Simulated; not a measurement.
# Cd4Tl4Sn4, RPBE: a self-consistent calculation at fixed positions

Program: an electronic-structure code (development build), plane waves with its own PAW datasets. The cell is a known structure type with other elements put in, at an estimated volume. It was generated, and needn't be a real material.

## Input

Lengths are in Å, energies in eV and positions fractional. Keys for the starting density, mixing and convergence are left out.

```yaml
crystal:
  lattice:
    - [8.145219, 0.0, 0.0]
    - [0.0, 4.866014, 0.0]
    - [0.0, 0.0, 8.480909]
  atoms:
    - { symbol: Cd, position: [0.8427, 0.75, 0.4136] }
    - { symbol: Cd, position: [0.6573, 0.25, 0.9136] }
    - { symbol: Cd, position: [0.3427, 0.75, 0.0864] }
    - { symbol: Cd, position: [0.1573, 0.25, 0.5864] }
    - { symbol: Tl, position: [0.4952, 0.75, 0.6724] }
    - { symbol: Tl, position: [0.0048, 0.25, 0.1724] }
    - { symbol: Tl, position: [0.9952, 0.75, 0.8276] }
    - { symbol: Tl, position: [0.5048, 0.25, 0.3276] }
    - { symbol: Sn, position: [0.6963, 0.75, 0.0987] }
    - { symbol: Sn, position: [0.8037, 0.25, 0.5987] }
    - { symbol: Sn, position: [0.1963, 0.75, 0.4013] }
    - { symbol: Sn, position: [0.3037, 0.25, 0.9013] }
kpoints:
  mp_grid: { grid: [3, 4, 2], shift: [0.0, 0.5, 0.5] }
magnetization:
  spin_polarized: false
scf:
  occupations: { method: fermi_dirac }
  lower_state_search: "off"
hamiltonian:
  pseudopotentials: { kind: paw }
  xc: rpbe
basis:
  ecutwfc: 420
```

## Result

- Free energy: -103017.7034 eV per cell, -8584.8086 eV per atom (its zero depends on the PAW datasets)
- Energy extrapolated to zero smearing: -103017.6243 eV per cell
- Valence electrons: 188
- k-points at the start of the run: 4
- Spin: not polarised

Electrons near each atom are the smooth valence density's integral over a sphere (radii in Å: Cd 1.40, Tl 1.40, Sn 1.40). The spheres may overlap, only waves up to 11 Å⁻¹ are summed, and the values aren't ionic charges.

| Atom | Electrons |
|---|---|
| Cd 1 | 18.75 |
| Cd 2 | 18.75 |
| Cd 3 | 18.75 |
| Cd 4 | 18.75 |
| Tl 5 | 11.21 |
| Tl 6 | 11.21 |
| Tl 7 | 11.21 |
| Tl 8 | 11.21 |
| Sn 9 | 12.21 |
| Sn 10 | 12.21 |
| Sn 11 | 12.21 |
| Sn 12 | 12.21 |

Long-wave Fourier components of the smooth valence density, as its integral over the cell times exp(-iG·r), in electrons:

| h k l | d, Å | Re | Im |
|---|---|---|---|
| 1 0 1 | 5.875 | -26.1 | 0.00 |
| 1 0 -1 | 5.875 | -26.1 | 0.00 |
| 0 0 2 | 4.240 | 22.8 | 0.00 |
| 0 1 1 | 4.221 | 24.8 | 0.00 |
| 0 1 -1 | 4.221 | -24.8 | 0.00 |
| 2 0 0 | 4.073 | -20.9 | 0.00 |
| 1 0 2 | 3.761 | -11.7 | 0.00 |
| 1 0 -2 | 3.761 | 11.7 | 0.00 |
| 1 1 1 | 3.747 | 13.7 | 0.00 |
| 1 1 -1 | 3.747 | 13.7 | 0.00 |
| 1 -1 1 | 3.747 | -13.7 | 0.00 |
| 1 -1 -1 | 3.747 | -13.7 | 0.00 |
| 2 0 1 | 3.671 | 13.2 | 0.00 |
| 2 0 -1 | 3.671 | -13.2 | 0.00 |

This state isn't known to be the ground state.
